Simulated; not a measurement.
# CrS2Li, PBE: a self-consistent calculation at fixed positions

Program: an electronic-structure code (development build), plane waves with its own PAW datasets. The cell matches entry 4344371 of the Crystallography Open Database, at 1.010 times its volume per atom.

## Input

Lengths are in Å, energies in eV and positions fractional. Keys for the starting density, mixing and convergence are left out.

```yaml
crystal:
  lattice:
    - [1.73378, 3.002991, 0.0]
    - [-1.73378, 3.002991, 0.0]
    - [0.0, 0.0, 6.040135]
  atoms:
    - { symbol: Cr, position: [0.0, 0.0, 0.0] }
    - { symbol: S, position: [0.3333, 0.3334, 0.2247] }
    - { symbol: S, position: [0.6667, 0.6666, 0.7753] }
    - { symbol: Li, position: [0.0, 0.0, 0.5] }
kpoints:
  mp_grid: { grid: [6, 6, 3], shift: [0.0, 0.0, 0.0] }
magnetization:
  spin_polarized: false
scf:
  occupations: { method: fermi_dirac }
  lower_state_search: "off"
hamiltonian:
  pseudopotentials: { kind: paw }
  xc: pbe
basis:
  ecutwfc: 420
```

## Result

- Free energy: -5389.5901 eV per cell, -1347.3975 eV per atom (its zero depends on the PAW datasets)
- Energy extrapolated to zero smearing: -5389.4958 eV per cell
- Valence electrons: 29
- k-points at the start of the run: 34
- Spin: not polarised

Electrons near each atom are the smooth valence density's integral over a sphere (radii in Å: Cr 1.40, S 1.32, Li 1.40). The spheres may overlap, only waves up to 11 Å⁻¹ are summed, and the values aren't ionic charges.

| Atom | Electrons |
|---|---|
| Cr 1 | 13.43 |
| S 2 | 5.41 |
| S 3 | 5.41 |
| Li 4 | 2.74 |

Long-wave Fourier components of the smooth valence density, as its integral over the cell times exp(-iG·r), in electrons:

| h k l | d, Å | Re | Im |
|---|---|---|---|
| 0 0 1 | 6.040 | 11.5 | 0.00 |
| 0 0 2 | 3.020 | 6.10 | 0.00 |
| 0 1 0 | 3.003 | 8.57 | 0.00 |
| 1 0 0 | 3.003 | 8.57 | 0.00 |
| 1 1 0 | 3.003 | 8.57 | 0.00 |
| 0 1 1 | 2.689 | 2.94 | 0.00 |
| 0 1 -1 | 2.689 | 10.2 | 0.00 |
| 1 0 1 | 2.689 | 2.94 | 0.00 |
| 1 0 -1 | 2.689 | 10.2 | 0.00 |
| 1 1 1 | 2.689 | 10.2 | 0.00 |
| 1 1 -1 | 2.689 | 2.94 | 0.00 |
| 0 1 2 | 2.129 | 8.97 | 0.00 |
| 0 1 -2 | 2.129 | 10.1 | 0.00 |
| 1 0 2 | 2.129 | 8.96 | 0.00 |

This state isn't known to be the ground state.
